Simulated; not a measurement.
# Os2LuSi2, PBE: a self-consistent calculation at fixed positions

Program: an electronic-structure code (development build), plane waves with its own PAW datasets. The cell matches entry 1538244 of the Crystallography Open Database, at 1.000 times its volume per atom.

## Input

Lengths are in Å, energies in eV and positions fractional. Keys for the starting density, mixing and convergence are left out.

```yaml
crystal:
  lattice:
    - [0.0, 4.120264, 0.0]
    - [4.120264, 0.0, 0.0]
    - [2.060132, 2.060132, -4.787355]
  atoms:
    - { symbol: Os, position: [0.75, 0.25, 0.5] }
    - { symbol: Os, position: [0.25, 0.75, 0.5] }
    - { symbol: Lu, position: [0.0, 0.0, 0.0] }
    - { symbol: Si, position: [0.375, 0.375, 0.25] }
    - { symbol: Si, position: [0.625, 0.625, 0.75] }
kpoints:
  mp_grid: { grid: [5, 5, 4], shift: [0.0, 0.0, 0.5] }
magnetization:
  spin_polarized: false
scf:
  occupations: { method: fermi_dirac, width: 0.0234 }
  lower_state_search: "off"
hamiltonian:
  pseudopotentials: { kind: paw }
  xc: pbe
basis:
  ecutwfc: 420
```

## Result

- Free energy: -38776.4242 eV per cell, -7755.2848 eV per atom (its zero depends on the PAW datasets)
- Energy extrapolated to zero smearing: -38776.4228 eV per cell
- Valence electrons: 65
- k-points at the start of the run: 30
- Spin: not polarised

Electrons near each atom are the smooth valence density's integral over a sphere (radii in Å: Os 1.40, Lu 1.40, Si 1.40). The spheres may overlap, only waves up to 11 Å⁻¹ are summed, and the values aren't ionic charges.

| Atom | Electrons |
|---|---|
| Os 1 | 15.21 |
| Os 2 | 15.21 |
| Lu 3 | 22.84 |
| Si 4 | 4.23 |
| Si 5 | 4.23 |

Long-wave Fourier components of the smooth valence density, as its integral over the cell times exp(-iG·r), in electrons:

| h k l | d, Å | Re | Im |
|---|---|---|---|
| 0 0 1 | 4.787 | -4.41 | 0.00 |
| 0 1 0 | 3.785 | 16.7 | 0.00 |
| 0 1 1 | 3.785 | 16.7 | 0.00 |
| 1 0 0 | 3.785 | 16.7 | 0.00 |
| 1 0 1 | 3.785 | 16.7 | 0.00 |
| 1 1 1 | 2.913 | 1.21 | 0.00 |
| 1 -1 0 | 2.913 | 1.20 | 0.00 |
| 0 1 2 | 2.523 | 16.2 | 0.00 |
| 0 1 -1 | 2.523 | 16.2 | 0.00 |
| 1 0 2 | 2.523 | 16.2 | 0.00 |
| 1 0 -1 | 2.523 | 16.2 | 0.00 |
| 1 1 0 | 2.489 | 29.6 | 0.00 |
| 1 1 2 | 2.489 | 29.7 | 0.00 |
| 1 -1 1 | 2.489 | 29.6 | 0.00 |

This state isn't known to be the ground state.
